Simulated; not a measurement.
# AgS2Fe, PBE: a self-consistent calculation at fixed positions

Program: an electronic-structure code (development build), plane waves with its own PAW datasets. The cell is a known structure type with other elements put in, at an estimated volume. It was generated, and needn't be a real material.

## Input

Lengths are in Å, energies in eV and positions fractional. Keys for the starting density, mixing and convergence are left out.

```yaml
crystal:
  lattice:
    - [1.74405459, 3.0207902, 0.0]
    - [-1.74405459, 3.0207902, 0.0]
    - [0.0, -2.01386013, 6.84217582]
  atoms:
    - { symbol: Ag, position: [0.0, 0.0, 0.0] }
    - { symbol: S, position: [0.142, 0.142, 0.426] }
    - { symbol: S, position: [0.26, 0.26, 0.78] }
    - { symbol: Fe, position: [0.858, 0.858, 0.574], spin: 4, spin_axis: [1.0, 0.0, 0.0] }
kpoints:
  mp_grid: { grid: [6, 6, 3], shift: [0.0, 0.0, 0.0] }
magnetization:
  noncollinear: true
  spin_orbit: false
  spin_spiral: { q: [0.0, 0.0, 0.0] }
scf:
  occupations: { method: gaussian, width: 0.0438 }
hamiltonian:
  pseudopotentials: { kind: paw }
  xc: pbe
basis:
  ecutwfc: 420
```

## Result

- Free energy: -13874.7373 eV per cell, -3468.6843 eV per atom (its zero depends on the PAW datasets)
- Energy extrapolated to zero smearing: -13874.7359 eV per cell
- Valence electrons: 47
- k-points at the start of the run: 34
- Spin: spinor wavefunctions

Electrons near each atom are the smooth valence density's integral over a sphere (radii in Å: Ag 1.40, S 1.32, Fe 1.40). The spheres may overlap, only waves up to 11 Å⁻¹ are summed, and the values aren't ionic charges. The spin moments are the program's own, under a smooth weight round each atom that overlaps its neighbours', so an atom can show some of a neighbour's spin and they needn't add up to the total. Each is in the spiral's frame at its atom.

| Atom | Electrons | Spin moment (x, y, z), μB |
|---|---|---|
| Ag 1 | 18.03 | 0.01, 0.00, 0.00 |
| S 2 | 5.49 | 0.02, 0.00, 0.00 |
| S 3 | 5.50 | 0.06, 0.00, 0.00 |
| Fe 4 | 15.96 | 1.93, 0.00, 0.00 |

Long-wave Fourier components of the smooth valence density, as the integral over the cell of the density times exp(-iG·r), in electrons:

| h k l | d, Å | Re | Im |
|---|---|---|---|
| 0 0 1 | 6.842 | 0.52 | 9.33 |
| 0 0 2 | 3.421 | 20.0 | -6.02 |
| 1 1 -1 | 2.989 | 21.2 | -4.34 |
| 0 1 0 | 2.989 | 21.2 | 4.34 |
| 1 0 0 | 2.989 | 21.2 | 4.34 |
| 1 1 0 | 2.898 | 7.00 | 8.89 |
| 0 1 -1 | 2.898 | 7.00 | -8.89 |
| 1 0 -1 | 2.898 | 7.00 | -8.89 |
| 1 1 -2 | 2.603 | 1.89 | 4.01 |
| 0 1 1 | 2.603 | 1.89 | -4.01 |
| 1 0 1 | 2.603 | 1.89 | -4.01 |
| 0 1 -2 | 2.433 | 7.22 | 9.58 |
| 1 0 -2 | 2.433 | 7.22 | 9.58 |
| 1 1 1 | 2.433 | 7.22 | -9.57 |

This state isn't known to be the ground state.
